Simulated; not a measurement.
# V2O4Na2, a composed functional +U: a self-consistent calculation at fixed positions

Program: an electronic-structure code (development build), plane waves with its own PAW datasets. The cell is a known structure type with other elements put in, at an estimated volume. It was generated, and needn't be a real material.

## Input

Lengths are in Å, energies in eV and positions fractional. Keys for the starting density, mixing and convergence are left out.

```yaml
crystal:
  lattice:
    - [2.94401, 0.0, 0.0]
    - [-1.472005, 2.549592, 0.0]
    - [0.0, 0.0, 11.603682]
  atoms:
    - { symbol: V, position: [0.6667, 0.3333, 0.25], spin: 2.0 }
    - { symbol: V, position: [0.3334, 0.6667, 0.75], spin: 2.0 }
    - { symbol: O, position: [0.3333, 0.6667, 0.1418] }
    - { symbol: O, position: [0.6666, 0.3333, 0.6418] }
    - { symbol: O, position: [0.3333, 0.6667, 0.3582] }
    - { symbol: O, position: [0.6667, 0.3334, 0.8582] }
    - { symbol: Na, position: [0.0, 0.0, 0.0] }
    - { symbol: Na, position: [0.0, 0.0, 0.5] }
kpoints:
  mp_grid: { grid: [7, 7, 2], shift: [0.0, 0.0, 0.0] }
magnetization:
  spin_polarized: true
scf:
  occupations: { method: cold, width: 0.0287 }
hamiltonian:
  pseudopotentials: { kind: paw }
  xc: { exchange: { pbe: 0.29, rpbe: 0.71 }, correlation: pbe }
  hubbard:
    projectors: all-electron-ortho-atomic
    sites: [{ species: V, l: d, u_eff: 1.45 }]
basis:
  ecutwfc: 420
```

## Result

- Free energy: -11085.5987 eV per cell, -1385.6998 eV per atom (its zero depends on the PAW datasets)
- Energy extrapolated to zero smearing: -11085.5987 eV per cell
- Valence electrons: 68
- k-points at the start of the run: 50
- Spin: collinear, with every site's spin moment under 0.01 μB

Electrons near each atom are the smooth valence density's integral over a sphere (radii in Å: V 1.40, O 0.95, Na 1.40). The spheres may overlap, only waves up to 11 Å⁻¹ are summed, and the values aren't ionic charges.

| Atom | Electrons |
|---|---|
| V 1 | 12.40 |
| V 2 | 12.40 |
| O 3 | 5.66 |
| O 4 | 5.66 |
| O 5 | 5.66 |
| O 6 | 5.66 |
| Na 7 | 8.50 |
| Na 8 | 8.50 |

Long-wave Fourier components of the smooth valence density, as the integral over the cell of the density times exp(-iG·r), in electrons:

| h k l | d, Å | Re | Im |
|---|---|---|---|
| 0 0 2 | 5.802 | -11.0 | 0.00 |
| 0 0 4 | 2.901 | 13.1 | 0.00 |
| 0 1 0 | 2.550 | -2.75 | 0.00 |
| 1 0 0 | 2.550 | -2.75 | 0.00 |
| 1 -1 0 | 2.550 | -2.75 | 0.00 |
| 0 1 1 | 2.490 | -1.86 | 0.00 |
| 0 1 -1 | 2.490 | 1.85 | 0.00 |
| 1 0 1 | 2.490 | 1.86 | 0.00 |
| 1 0 -1 | 2.490 | -1.85 | 0.01 |
| 1 -1 1 | 2.490 | -1.86 | 0.01 |
| 1 -1 -1 | 2.490 | 1.86 | -0.01 |
| 0 1 2 | 2.334 | 20.0 | 0.00 |
| 0 1 -2 | 2.334 | 20.0 | 0.00 |
| 1 0 2 | 2.334 | 20.0 | 0.00 |

This state isn't known to be the ground state.
